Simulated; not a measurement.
# Ca2Al4, PBEsol: a self-consistent calculation at fixed positions

Program: an electronic-structure code (development build), plane waves with its own PAW datasets. The cell is strained, with displaced atoms. It was generated, and needn't be a real material.

## Input

Lengths are in Å, energies in eV and positions fractional. Keys for the starting density, mixing and convergence are left out.

```yaml
crystal:
  lattice:
    - [0.066688, 4.088532, 3.937273]
    - [3.962039, 0.129291, 3.87467]
    - [4.025937, 4.089827, 0.065393]
  atoms:
    - { symbol: Ca, position: [0.113136, 0.126986, 0.126823] }
    - { symbol: Ca, position: [0.888408, 0.886241, 0.851048] }
    - { symbol: Al, position: [0.518592, 0.541276, 0.435536] }
    - { symbol: Al, position: [0.034517, 0.465583, 0.515933] }
    - { symbol: Al, position: [0.498315, 0.491074, 0.980571] }
    - { symbol: Al, position: [0.44405, 0.024729, 0.505039] }
kpoints:
  mp_grid: { grid: [4, 4, 4], shift: [0.5, 0.5, 0.0] }
magnetization:
  spin_polarized: false
scf:
  occupations: { method: methfessel_paxton, width: 0.0827 }
  lower_state_search: "off"
hamiltonian:
  pseudopotentials: { kind: paw }
  xc: pbesol
basis:
  ecutwfc: 420
```

## Result

- Free energy: -5686.9520 eV per cell, -947.8253 eV per atom (its zero depends on the PAW datasets)
- Energy extrapolated to zero smearing: -5686.9521 eV per cell
- Valence electrons: 32
- k-points at the start of the run: 32
- Spin: not polarised

Electrons near each atom are the smooth valence density's integral over a sphere (radii in Å: Ca 1.40, Al 1.40). The spheres may overlap, only waves up to 11 Å⁻¹ are summed, and the values aren't ionic charges.

| Atom | Electrons |
|---|---|
| Ca 1 | 8.55 |
| Ca 2 | 8.57 |
| Al 3 | 2.08 |
| Al 4 | 2.19 |
| Al 5 | 2.08 |
| Al 6 | 2.21 |

Long-wave Fourier components of the smooth valence density, as the integral over the cell of the density times exp(-iG·r), in electrons:

| h k l | d, Å | Re | Im |
|---|---|---|---|
| 1 1 1 | 4.661 | -7.23 | 0.13 |
| 1 0 0 | 4.561 | 8.35 | -0.77 |
| 0 0 1 | 4.560 | 6.66 | 0.47 |
| 0 1 0 | 4.465 | 7.82 | -0.70 |
| 1 0 1 | 4.021 | -0.06 | 1.04 |
| 0 1 1 | 3.959 | -0.68 | 0.35 |
| 1 1 0 | 3.872 | 1.41 | -0.70 |
| 1 1 2 | 2.869 | -10.8 | -0.64 |
| 2 1 1 | 2.835 | -10.5 | -0.66 |
| 1 -1 0 | 2.776 | 10.5 | 0.40 |
| 1 0 -1 | 2.768 | 10.1 | -0.69 |
| 1 2 1 | 2.768 | -10.3 | -0.04 |
| 0 1 -1 | 2.745 | 10.1 | -1.15 |
| 2 1 2 | 2.458 | -6.94 | -0.53 |

This state isn't known to be the ground state.
